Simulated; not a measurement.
# ClLuO4Bi2, r2SCAN: a self-consistent calculation at fixed positions

Program: an electronic-structure code (development build), plane waves with its own PAW datasets. The cell is a known structure type with other elements put in, at an estimated volume, with no exact symmetry. It was generated, and needn't be a real material.

## Input

Lengths are in Å, energies in eV and positions fractional. Keys for the starting density, mixing and convergence are left out.

```yaml
crystal:
  lattice:
    - [3.82017218, 0.00707543, 0.00058574]
    - [0.00707543, 3.82572091, -0.00321466]
    - [0.00135651, -0.00744646, 8.84609752]
  atoms:
    - { symbol: Cl, position: [0.005514, 0.037504, 0.511679] }
    - { symbol: Lu, position: [0.018057, 0.970133, 0.002478] }
    - { symbol: O, position: [0.52088, 0.048937, 0.850186] }
    - { symbol: O, position: [0.035259, 0.49399, 0.862531] }
    - { symbol: O, position: [0.554743, 0.937623, 0.164784] }
    - { symbol: O, position: [0.009402, 0.526812, 0.171266] }
    - { symbol: Bi, position: [0.52354, 0.425105, 0.731653] }
    - { symbol: Bi, position: [0.479362, 0.616667, 0.283853] }
kpoints:
  mp_grid: { grid: [5, 5, 2], shift: [0.5, 0.5, 0.5] }
magnetization:
  spin_polarized: false
scf:
  occupations: { method: fermi_dirac }
  lower_state_search: "off"
hamiltonian:
  pseudopotentials: { kind: paw }
  xc: r2scan
basis:
  ecutwfc: 500
```

## Result

- Free energy: -42925.7132 eV per cell, -5365.7142 eV per atom (its zero depends on the PAW datasets)
- Energy extrapolated to zero smearing: -42925.7132 eV per cell
- Valence electrons: 86
- k-points at the start of the run: 25
- Spin: not polarised

Electrons near each atom are the smooth valence density's integral over a sphere (radii in Å: Cl 1.28, Lu 1.40, O 0.95, Bi 1.40). The spheres may overlap, only waves up to 11 Å⁻¹ are summed, and the values aren't ionic charges.

| Atom | Electrons |
|---|---|
| Cl 1 | 6.22 |
| Lu 2 | 22.94 |
| O 3 | 5.95 |
| O 4 | 5.78 |
| O 5 | 6.13 |
| O 6 | 5.79 |
| Bi 7 | 13.24 |
| Bi 8 | 13.82 |

Long-wave Fourier components of the smooth valence density, as its integral over the cell times exp(-iG·r), in electrons:

| h k l | d, Å | Re | Im |
|---|---|---|---|
| 0 0 1 | 8.846 | 25.6 | -0.71 |
| 0 0 2 | 4.423 | -2.46 | 1.79 |
| 0 1 0 | 3.826 | 7.01 | 5.70 |
| 1 0 0 | 3.820 | 4.97 | -1.21 |
| 0 1 -1 | 3.514 | 2.64 | 4.96 |
| 0 1 1 | 3.509 | 29.9 | 3.07 |
| 1 0 1 | 3.507 | 16.6 | -2.23 |
| 1 0 -1 | 3.507 | 18.6 | -0.77 |
| 0 0 3 | 2.949 | 3.83 | 2.85 |
| 0 1 -2 | 2.896 | 30.5 | 2.44 |
| 1 0 2 | 2.892 | 36.5 | -5.22 |
| 0 1 2 | 2.891 | 32.1 | -1.85 |
| 1 0 -2 | 2.891 | 32.2 | -0.48 |
| 1 1 0 | 2.708 | 15.0 | 2.01 |

This state isn't known to be the ground state.
